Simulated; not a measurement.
# F12Zr2V2Si, a composed functional: a self-consistent calculation at fixed positions

Program: an electronic-structure code (development build), plane waves with its own PAW datasets. The cell is a crystal's, with a point defect. It was generated, and needn't be a real material.

## Input

Lengths are in Å, energies in eV and positions fractional. Keys for the starting density, mixing and convergence are left out.

```yaml
crystal:
  lattice:
    - [-3.973249, -0.0095, 3.919419]
    - [3.996, 0.04587, 3.942171]
    - [0.05537, 8.153221, 0.03637]
  atoms:
    - { symbol: F, position: [0.99377, 0.016918, 0.271891] }
    - { symbol: F, position: [0.496609, 0.469283, 0.738945] }
    - { symbol: F, position: [0.250664, 0.710268, 0.98625] }
    - { symbol: F, position: [0.765878, 0.250141, 0.502292] }
    - { symbol: F, position: [0.992577, 0.985869, 0.747643] }
    - { symbol: F, position: [0.486663, 0.519539, 0.265976] }
    - { symbol: F, position: [0.288715, 0.716732, 0.508988] }
    - { symbol: F, position: [0.741652, 0.296385, 0.009084] }
    - { symbol: F, position: [0.24575, 0.226511, 0.00261] }
    - { symbol: F, position: [0.757794, 0.724206, 0.50065] }
    - { symbol: F, position: [0.258565, 0.242096, 0.518875] }
    - { symbol: F, position: [0.765267, 0.738812, 0.994834] }
    - { symbol: Zr, position: [0.972311, 0.012619, 0.962262] }
    - { symbol: Zr, position: [0.512361, 0.466587, 0.497825] }
    - { symbol: V, position: [0.013178, 0.004175, 0.526878] }
    - { symbol: V, position: [0.450007, 0.456476, 0.997969] }
    - { symbol: Si, position: [0.557679, 0.929409, 0.768496] }
kpoints:
  mp_grid: { grid: [3, 3, 3], shift: [0.0, 0.5, 0.5] }
magnetization:
  spin_polarized: false
scf:
  occupations: { method: fermi_dirac }
  lower_state_search: "off"
hamiltonian:
  pseudopotentials: { kind: paw }
  xc: { exchange: r2scan, correlation: pbe }
basis:
  ecutwfc: 500
```

## Result

- Free energy: -24587.2244 eV per cell, -1446.3073 eV per atom (its zero depends on the PAW datasets)
- Energy extrapolated to zero smearing: -24586.9486 eV per cell
- Valence electrons: 138
- k-points at the start of the run: 14
- Spin: not polarised

Electrons near each atom are the smooth valence density's integral over a sphere (radii in Å: F 0.96, Zr 1.40, V 1.40, Si 1.40). The spheres may overlap, only waves up to 11 Å⁻¹ are summed, and the values aren't ionic charges.

| Atom | Electrons |
|---|---|
| F 1 | 6.73 |
| F 2 | 6.82 |
| F 3 | 6.80 |
| F 4 | 6.88 |
| F 5 | 6.99 |
| F 6 | 6.82 |
| F 7 | 6.83 |
| F 8 | 6.82 |
| F 9 | 6.93 |
| F 10 | 6.82 |
| F 11 | 6.89 |
| F 12 | 6.81 |
| Zr 13 | 10.89 |
| Zr 14 | 11.25 |
| V 15 | 12.74 |
| V 16 | 13.29 |
| Si 17 | 2.87 |

Long-wave Fourier components of the smooth valence density, as its integral over the cell times exp(-iG·r), in electrons:

| h k l | d, Å | Re | Im |
|---|---|---|---|
| 0 0 1 | 8.152 | -1.95 | 9.33 |
| 0 1 0 | 5.612 | -1.83 | -5.23 |
| 1 0 0 | 5.581 | -2.69 | -0.94 |
| 0 1 1 | 4.658 | -5.05 | 4.71 |
| 1 0 -1 | 4.612 | -2.70 | -2.78 |
| 1 0 1 | 4.598 | -2.36 | -0.39 |
| 0 1 -1 | 4.588 | -3.76 | -6.75 |
| 0 0 2 | 4.076 | 56.2 | 1.32 |
| 1 -1 0 | 3.984 | 57.6 | 0.98 |
| 1 1 0 | 3.931 | 54.7 | 5.05 |
| 1 -1 -1 | 3.599 | -3.58 | -1.38 |
| 1 -1 1 | 3.561 | -0.48 | 3.19 |
| 1 1 1 | 3.553 | -6.79 | 7.79 |
| 1 1 -1 | 3.528 | -0.88 | 5.24 |

This state isn't known to be the ground state.
